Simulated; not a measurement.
# Os2As4, PBE: a self-consistent calculation at fixed positions

Program: an electronic-structure code (development build), plane waves with its own PAW datasets. The cell matches entry 9009917 of the Crystallography Open Database, at 0.979 times its volume per atom.

## Input

Lengths are in Å, energies in eV and positions fractional. Keys for the starting density, mixing and convergence are left out.

```yaml
crystal:
  lattice:
    - [5.373548, 0.0, 0.0]
    - [0.0, 6.146589, 0.0]
    - [0.0, 0.0, 2.991571]
  atoms:
    - { symbol: Os, position: [0.0, 0.0, 0.0] }
    - { symbol: Os, position: [0.5, 0.5, 0.5] }
    - { symbol: As, position: [0.1701, 0.3671, 0.0] }
    - { symbol: As, position: [0.8299, 0.6329, 0.0] }
    - { symbol: As, position: [0.6701, 0.1329, 0.5] }
    - { symbol: As, position: [0.3299, 0.8671, 0.5] }
kpoints:
  mp_grid: { grid: [4, 3, 6], shift: [0.0, 0.0, 0.5] }
magnetization:
  spin_polarized: false
scf:
  occupations: { method: fermi_dirac }
  lower_state_search: "off"
hamiltonian:
  pseudopotentials: { kind: paw }
  xc: pbe
basis:
  ecutwfc: 420
```

## Result

- Free energy: -42194.7010 eV per cell, -7032.4502 eV per atom (its zero depends on the PAW datasets)
- Energy extrapolated to zero smearing: -42194.6991 eV per cell
- Valence electrons: 92
- k-points at the start of the run: 18
- Spin: not polarised

Electrons near each atom are the smooth valence density's integral over a sphere (radii in Å: Os 1.40, As 1.40). The spheres may overlap, only waves up to 11 Å⁻¹ are summed, and the values aren't ionic charges.

| Atom | Electrons |
|---|---|
| Os 1 | 15.23 |
| Os 2 | 15.23 |
| As 3 | 14.45 |
| As 4 | 14.45 |
| As 5 | 14.45 |
| As 6 | 14.45 |

Long-wave Fourier components of the smooth valence density, as its integral over the cell times exp(-iG·r), in electrons:

| h k l | d, Å | Re | Im |
|---|---|---|---|
| 1 1 0 | 4.045 | 7.97 | 0.00 |
| 1 -1 0 | 4.045 | 7.97 | 0.00 |
| 0 2 0 | 3.073 | 14.5 | 0.00 |
| 0 1 1 | 2.690 | -8.80 | 0.00 |
| 0 1 -1 | 2.690 | -8.80 | 0.00 |
| 2 0 0 | 2.687 | -3.94 | 0.00 |
| 1 2 0 | 2.668 | 32.1 | 0.00 |
| 1 -2 0 | 2.668 | -32.1 | 0.00 |
| 1 0 1 | 2.614 | 33.3 | 0.00 |
| 1 0 -1 | 2.614 | 33.3 | 0.00 |
| 2 1 0 | 2.462 | -21.7 | 0.00 |
| 2 -1 0 | 2.462 | 21.7 | 0.00 |
| 1 1 1 | 2.405 | -22.1 | 0.00 |
| 1 1 -1 | 2.405 | -22.1 | 0.00 |

This state isn't known to be the ground state.
